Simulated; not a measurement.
# Cl10Pa2, PBE: a self-consistent calculation at fixed positions

Program: an electronic-structure code (development build), plane waves with its own PAW datasets. The cell is disordered. It was generated, and needn't be a real material.

## Input

Lengths are in Å, energies in eV and positions fractional. Keys for the starting density, mixing and convergence are left out.

```yaml
crystal:
  lattice:
    - [6.173172, -0.255914, 1.640723]
    - [0.561795, 6.883178, -0.029943]
    - [-2.435612, 0.113504, 8.819632]
  atoms:
    - { symbol: Cl, position: [0.286964, 0.840532, 0.264774] }
    - { symbol: Cl, position: [0.008471, 0.078575, 0.542112] }
    - { symbol: Cl, position: [0.249089, 0.078251, 0.978545] }
    - { symbol: Cl, position: [0.301999, 0.837363, 0.715392] }
    - { symbol: Cl, position: [0.757113, 0.818365, 0.757946] }
    - { symbol: Cl, position: [0.497331, 0.149123, 0.539427] }
    - { symbol: Cl, position: [0.982298, 0.75217, 0.034535] }
    - { symbol: Cl, position: [0.973136, 0.154814, 0.227909] }
    - { symbol: Cl, position: [0.51482, 0.196739, 0.223571] }
    - { symbol: Cl, position: [0.189057, 0.440304, 0.645462] }
    - { symbol: Pa, position: [0.780652, 0.612791, 0.389492] }
    - { symbol: Pa, position: [0.748985, 0.320157, 0.876865] }
kpoints:
  mp_grid: { grid: [3, 3, 2], shift: [0.5, 0.0, 0.0] }
magnetization:
  spin_polarized: false
scf:
  occupations: { method: fermi_dirac, width: 0.0171 }
  lower_state_search: "off"
hamiltonian:
  pseudopotentials: { kind: paw }
  xc: pbe
basis:
  ecutwfc: 420
```

## Result

- Free energy: -38087.7731 eV per cell, -3173.9811 eV per atom (its zero depends on the PAW datasets)
- Energy extrapolated to zero smearing: -38087.7364 eV per cell
- Valence electrons: 96
- k-points at the start of the run: 10
- Spin: not polarised

Electrons near each atom are the smooth valence density's integral over a sphere (radii in Å: Cl 1.28, Pa 1.40). The spheres may overlap, only waves up to 11 Å⁻¹ are summed, and the values aren't ionic charges.

| Atom | Electrons |
|---|---|
| Cl 1 | 6.04 |
| Cl 2 | 6.00 |
| Cl 3 | 6.00 |
| Cl 4 | 5.95 |
| Cl 5 | 6.04 |
| Cl 6 | 6.01 |
| Cl 7 | 6.03 |
| Cl 8 | 6.01 |
| Cl 9 | 6.01 |
| Cl 10 | 6.02 |
| Pa 11 | 9.39 |
| Pa 12 | 9.39 |

Long-wave Fourier components of the smooth valence density, as its integral over the cell times exp(-iG·r), in electrons:

| h k l | d, Å | Re | Im |
|---|---|---|---|
| 0 0 1 | 9.149 | -4.07 | 2.05 |
| 0 1 0 | 6.901 | 11.8 | -4.27 |
| 1 0 0 | 6.388 | 7.02 | 3.43 |
| 0 1 -1 | 5.544 | 3.43 | 1.03 |
| 0 1 1 | 5.475 | 1.50 | -3.96 |
| 1 0 -1 | 5.261 | 3.32 | 1.05 |
| 1 0 1 | 5.214 | 3.43 | -0.17 |
| 1 1 0 | 4.778 | 0.35 | -6.33 |
| 1 -1 0 | 4.603 | -3.79 | -17.5 |
| 0 0 2 | 4.575 | -5.96 | 0.23 |
| 1 1 -1 | 4.264 | 9.17 | 1.33 |
| 1 1 1 | 4.207 | 2.85 | -1.80 |
| 1 -1 1 | 4.115 | -12.1 | -8.71 |
| 1 -1 -1 | 4.109 | 3.79 | -5.67 |

This state isn't known to be the ground state.
